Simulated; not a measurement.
# Cd8Mg24, RPBE: a self-consistent calculation at fixed positions

Program: an electronic-structure code (development build), plane waves with its own PAW datasets. The cell is a slab in vacuum. It was generated, and needn't be a real material.

## Input

Lengths are in Å, energies in eV and positions fractional. Keys for the starting density, mixing and convergence are left out.

```yaml
crystal:
  lattice:
    - [6.401059, 0.0, 0.0]
    - [-0.001118, 5.035726, 0.0]
    - [0.0, 0.0, 36.61404654]
  atoms:
    - { symbol: Cd, position: [0.293055, 0.315375, 0.33055363] }
    - { symbol: Cd, position: [0.829063, 0.335963, 0.46930535] }
    - { symbol: Cd, position: [0.338213, 0.38415, 0.61844787] }
    - { symbol: Cd, position: [0.864972, 0.430485, 0.75935332] }
    - { symbol: Cd, position: [0.253152, 0.7634, 0.23215134] }
    - { symbol: Cd, position: [0.792824, 0.809927, 0.38275036] }
    - { symbol: Cd, position: [0.327972, 0.830101, 0.52242746] }
    - { symbol: Cd, position: [0.859171, 0.927013, 0.66320605] }
    - { symbol: Mg, position: [0.527977, 0.267218, 0.25681602] }
    - { symbol: Mg, position: [0.029862, 0.281885, 0.40165019] }
    - { symbol: Mg, position: [0.585361, 0.327435, 0.54550788] }
    - { symbol: Mg, position: [0.109854, 0.402782, 0.68606197] }
    - { symbol: Mg, position: [0.511384, 0.793988, 0.30324881] }
    - { symbol: Mg, position: [0.038464, 0.821414, 0.4520409] }
    - { symbol: Mg, position: [0.625851, 0.882254, 0.59548336] }
    - { symbol: Mg, position: [0.12617, 0.959618, 0.73853614] }
    - { symbol: Mg, position: [0.762049, 0.266004, 0.33161498] }
    - { symbol: Mg, position: [0.306651, 0.35092, 0.46903066] }
    - { symbol: Mg, position: [0.877059, 0.400415, 0.61533502] }
    - { symbol: Mg, position: [0.371318, 0.458438, 0.76784866] }
    - { symbol: Mg, position: [0.015061, 0.798114, 0.31084798] }
    - { symbol: Mg, position: [0.573941, 0.872699, 0.44731184] }
    - { symbol: Mg, position: [0.085998, 0.892664, 0.58879222] }
    - { symbol: Mg, position: [0.637286, 0.927478, 0.73701028] }
    - { symbol: Mg, position: [0.006627, 0.223609, 0.2598577] }
    - { symbol: Mg, position: [0.521419, 0.355774, 0.39509137] }
    - { symbol: Mg, position: [0.10456, 0.355598, 0.54379129] }
    - { symbol: Mg, position: [0.601583, 0.403405, 0.68422766] }
    - { symbol: Mg, position: [0.756882, 0.749069, 0.23813613] }
    - { symbol: Mg, position: [0.280346, 0.808107, 0.38249301] }
    - { symbol: Mg, position: [0.813182, 0.834566, 0.52100837] }
    - { symbol: Mg, position: [0.370329, 0.930858, 0.66580695] }
kpoints:
  mp_grid: { grid: [3, 4, 1], shift: [0.5, 0.0, 0.0] }
magnetization:
  spin_polarized: false
scf:
  occupations: { method: gaussian, width: 0.1776 }
  lower_state_search: "off"
hamiltonian:
  pseudopotentials: { kind: paw }
  xc: rpbe
efield:
  axis: 3
  dipole_correction: true
basis:
  ecutwfc: 420
```

## Result

- Free energy: -112338.5439 eV per cell, -3510.5795 eV per atom (its zero depends on the PAW datasets)
- Energy extrapolated to zero smearing: -112338.4603 eV per cell
- Valence electrons: 400
- k-points at the start of the run: 7
- Spin: not polarised

Electrons near each atom are the smooth valence density's integral over a sphere (radii in Å: Cd 1.40, Mg 1.40). The spheres may overlap, only waves up to 11 Å⁻¹ are summed, and the values aren't ionic charges.

| Atom | Electrons |
|---|---|
| Cd 1 | 18.82 |
| Cd 2 | 18.82 |
| Cd 3 | 18.81 |
| Cd 4 | 18.69 |
| Cd 5 | 18.68 |
| Cd 6 | 18.84 |
| Cd 7 | 18.80 |
| Cd 8 | 18.81 |
| Mg 9 | 8.87 |
| Mg 10 | 8.96 |
| Mg 11 | 8.88 |
| Mg 12 | 8.92 |
| Mg 13 | 8.92 |
| Mg 14 | 8.98 |
| Mg 15 | 8.92 |
| Mg 16 | 8.84 |
| Mg 17 | 8.95 |
| Mg 18 | 8.89 |
| Mg 19 | 8.96 |
| Mg 20 | 8.73 |
| Mg 21 | 8.90 |
| Mg 22 | 8.94 |
| Mg 23 | 8.94 |
| Mg 24 | 8.85 |
| Mg 25 | 8.86 |
| Mg 26 | 8.99 |
| Mg 27 | 8.94 |
| Mg 28 | 8.91 |
| Mg 29 | 8.84 |
| Mg 30 | 8.93 |
| Mg 31 | 8.92 |
| Mg 32 | 8.93 |

Long-wave Fourier components of the smooth valence density, as its integral over the cell times exp(-iG·r), in electrons:

| h k l | d, Å | Re | Im |
|---|---|---|---|
| 0 0 1 | 36.614 | -216 | -4.09 |
| 0 0 2 | 18.307 | -47.4 | 0.44 |
| 0 0 3 | 12.205 | 55.1 | 0.41 |
| 0 0 4 | 9.153 | 36.8 | 5.29 |
| 0 0 5 | 7.323 | -6.69 | -5.91 |
| 1 0 0 | 6.401 | 9.15 | -0.36 |
| 1 0 1 | 6.305 | -18.2 | 6.25 |
| 1 0 -1 | 6.305 | 11.5 | -11.2 |
| 0 0 6 | 6.102 | -26.5 | 1.17 |
| 1 0 2 | 6.042 | -14.0 | 4.27 |
| 1 0 -2 | 6.042 | 7.96 | 0.42 |
| 1 0 3 | 5.669 | 33.6 | -12.9 |
| 1 0 -3 | 5.669 | -35.8 | 19.3 |
| 1 0 4 | 5.246 | -15.4 | 11.1 |

This state isn't known to be the ground state.
